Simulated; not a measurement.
# Fe2K2S4, r2SCAN +U: a self-consistent calculation at fixed positions

Program: an electronic-structure code (development build), plane waves with its own PAW datasets. The cell matches entry 1008338 of the Crystallography Open Database, at 0.972 times its volume per atom.

## Input

Lengths are in Å, energies in eV and positions fractional. Keys for the starting density, mixing and convergence are left out.

```yaml
crystal:
  lattice:
    - [3.50874506, 5.59843949, 0.0]
    - [3.50874506, -5.59843949, 0.0]
    - [2.10496966, 0.0, -4.91127228]
  atoms:
    - { symbol: Fe, position: [0.99668, 0.00332, 0.75] }
    - { symbol: Fe, position: [0.00332, 0.99668, 0.25] }
    - { symbol: K, position: [0.3572, 0.6428, 0.75] }
    - { symbol: K, position: [0.6428, 0.3572, 0.25] }
    - { symbol: S, position: [0.3058, 0.0862, 0.8932] }
    - { symbol: S, position: [0.9138, 0.6942, 0.6068] }
    - { symbol: S, position: [0.6942, 0.9138, 0.1068] }
    - { symbol: S, position: [0.0862, 0.3058, 0.3932] }
kpoints:
  mp_grid: { grid: [3, 3, 4], shift: [0.5, 0.5, 0.0] }
magnetization:
  spin_polarized: true
scf:
  occupations: { method: fermi_dirac, width: 0.0101 }
hamiltonian:
  pseudopotentials: { kind: paw }
  xc: r2scan
  hubbard:
    projectors: all-electron-ortho-atomic
    sites: [{ species: Fe, l: d, u_eff: 1.11 }]
basis:
  ecutwfc: 500
```

## Result

- Free energy: -15687.0478 eV per cell, -1960.8810 eV per atom (its zero depends on the PAW datasets)
- Energy extrapolated to zero smearing: -15687.0478 eV per cell
- Valence electrons: 74
- k-points at the start of the run: 19 (the crystal's symmetry wasn't imposed)
- Spin: collinear
- Total spin moment of the cell: about 0.0 μB

Electrons near each atom are the smooth valence density's integral over a sphere (radii in Å: Fe 1.40, K 1.40, S 1.32). The spheres may overlap, only waves up to 11 Å⁻¹ are summed, and the values aren't ionic charges. The spin moments are the program's own, from other spheres that don't overlap.

| Atom | Electrons | Spin moment, μB |
|---|---|---|
| Fe 1 | 15.93 | 3.31 |
| Fe 2 | 15.93 | -3.31 |
| K 3 | 7.82 | 0.00 |
| K 4 | 7.82 | 0.00 |
| S 5 | 5.46 | 0.00 |
| S 6 | 5.46 | 0.00 |
| S 7 | 5.46 | 0.00 |
| S 8 | 5.46 | 0.00 |

Long-wave Fourier components of the smooth valence density, as its integral over the cell times exp(-iG·r), in electrons:

| h k l | d, Å | Re | Im |
|---|---|---|---|
| 1 -1 0 | 5.598 | 28.8 | 0.00 |
| 0 1 0 | 5.589 | 24.2 | 0.00 |
| 1 0 0 | 5.589 | 24.2 | 0.00 |
| 0 1 1 | 4.536 | -3.98 | 0.00 |
| 1 0 1 | 4.536 | 3.98 | 0.00 |
| 1 -1 1 | 3.692 | -3.85 | 0.00 |
| 1 -1 -1 | 3.692 | 3.85 | 0.00 |
| 1 -2 0 | 3.230 | 31.1 | 0.00 |
| 2 -1 0 | 3.230 | 31.1 | 0.00 |
| 1 1 0 | 3.225 | 25.0 | 0.00 |
| 0 1 -1 | 3.189 | 14.9 | 0.00 |
| 1 0 -1 | 3.189 | -14.9 | 0.00 |
| 1 -2 -1 | 2.983 | 1.93 | 0.00 |
| 2 -1 1 | 2.983 | -1.93 | 0.00 |

This state isn't known to be the ground state.
